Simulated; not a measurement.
# Dy2Cl4, r2SCAN +U: a self-consistent calculation at fixed positions

Program: an electronic-structure code (development build), plane waves with its own PAW datasets. The cell is a known structure type with other elements put in, at an estimated volume. It was generated, and needn't be a real material.

## Input

Lengths are in Å, energies in eV and positions fractional. Keys for the starting density, mixing and convergence are left out.

```yaml
crystal:
  lattice:
    - [3.40151378, 3.40151378, 0.0]
    - [-3.40151378, 3.40151378, 0.0]
    - [0.0, 0.0, 6.80302757]
  atoms:
    - { symbol: Dy, position: [0.0, 0.0, 0.0], spin: 4.0 }
    - { symbol: Dy, position: [0.5, 0.5, 0.5], spin: -4.0 }
    - { symbol: Cl, position: [0.5, 0.0, 0.25] }
    - { symbol: Cl, position: [0.0, 0.5, 0.75] }
    - { symbol: Cl, position: [0.5, 0.0, 0.75] }
    - { symbol: Cl, position: [0.0, 0.5, 0.25] }
kpoints:
  mp_grid: { grid: [4, 4, 3], shift: [0.0, 0.0, 0.5] }
magnetization:
  spin_polarized: true
scf:
  occupations: { method: fermi_dirac }
hamiltonian:
  pseudopotentials: { kind: paw }
  xc: r2scan
  hubbard:
    projectors: all-electron-ortho-atomic
    sites: [{ species: Dy, l: f, u_eff: 4.41 }]
basis:
  ecutwfc: 500
```

## Result

- Free energy: -25585.2982 eV per cell, -4264.2164 eV per atom (its zero depends on the PAW datasets)
- Energy extrapolated to zero smearing: -25585.2981 eV per cell
- Valence electrons: 68
- k-points at the start of the run: 26 (the crystal's symmetry wasn't imposed)
- Spin: collinear
- Total spin moment of the cell: about 0.0 μB

Electrons near each atom are the smooth valence density's integral over a sphere (radii in Å: Dy 1.40, Cl 1.28). The spheres may overlap, only waves up to 11 Å⁻¹ are summed, and the values aren't ionic charges. The spin moments are the program's own, from other spheres that don't overlap.

| Atom | Electrons | Spin moment, μB |
|---|---|---|
| Dy 1 | 17.88 | 4.00 |
| Dy 2 | 17.88 | -4.00 |
| Cl 3 | 6.29 | 0.00 |
| Cl 4 | 6.29 | 0.00 |
| Cl 5 | 6.29 | 0.00 |
| Cl 6 | 6.29 | 0.00 |

Long-wave Fourier components of the smooth valence density, as the integral over the cell of the density times exp(-iG·r), in electrons:

| h k l | d, Å | Re | Im |
|---|---|---|---|
| 0 1 1 | 3.928 | 29.8 | 0.00 |
| 0 1 -1 | 3.928 | 29.8 | 0.00 |
| 1 0 1 | 3.928 | 29.8 | 0.00 |
| 1 0 -1 | 3.928 | 29.8 | 0.00 |
| 0 0 2 | 3.401 | 11.0 | 0.00 |
| 1 1 0 | 3.401 | 11.0 | 0.00 |
| 1 -1 0 | 3.401 | 11.0 | 0.00 |
| 1 1 2 | 2.405 | 31.1 | 0.00 |
| 1 1 -2 | 2.405 | 31.1 | 0.00 |
| 1 -1 2 | 2.405 | 31.1 | 0.00 |
| 1 -1 -2 | 2.405 | 31.1 | 0.00 |
| 0 2 0 | 2.405 | 31.1 | 0.00 |
| 2 0 0 | 2.405 | 31.1 | 0.00 |
| 0 1 3 | 2.051 | 18.3 | 0.00 |

This state isn't known to be the ground state. An open f shell has many self-consistent states, and a run often ends in a higher one.
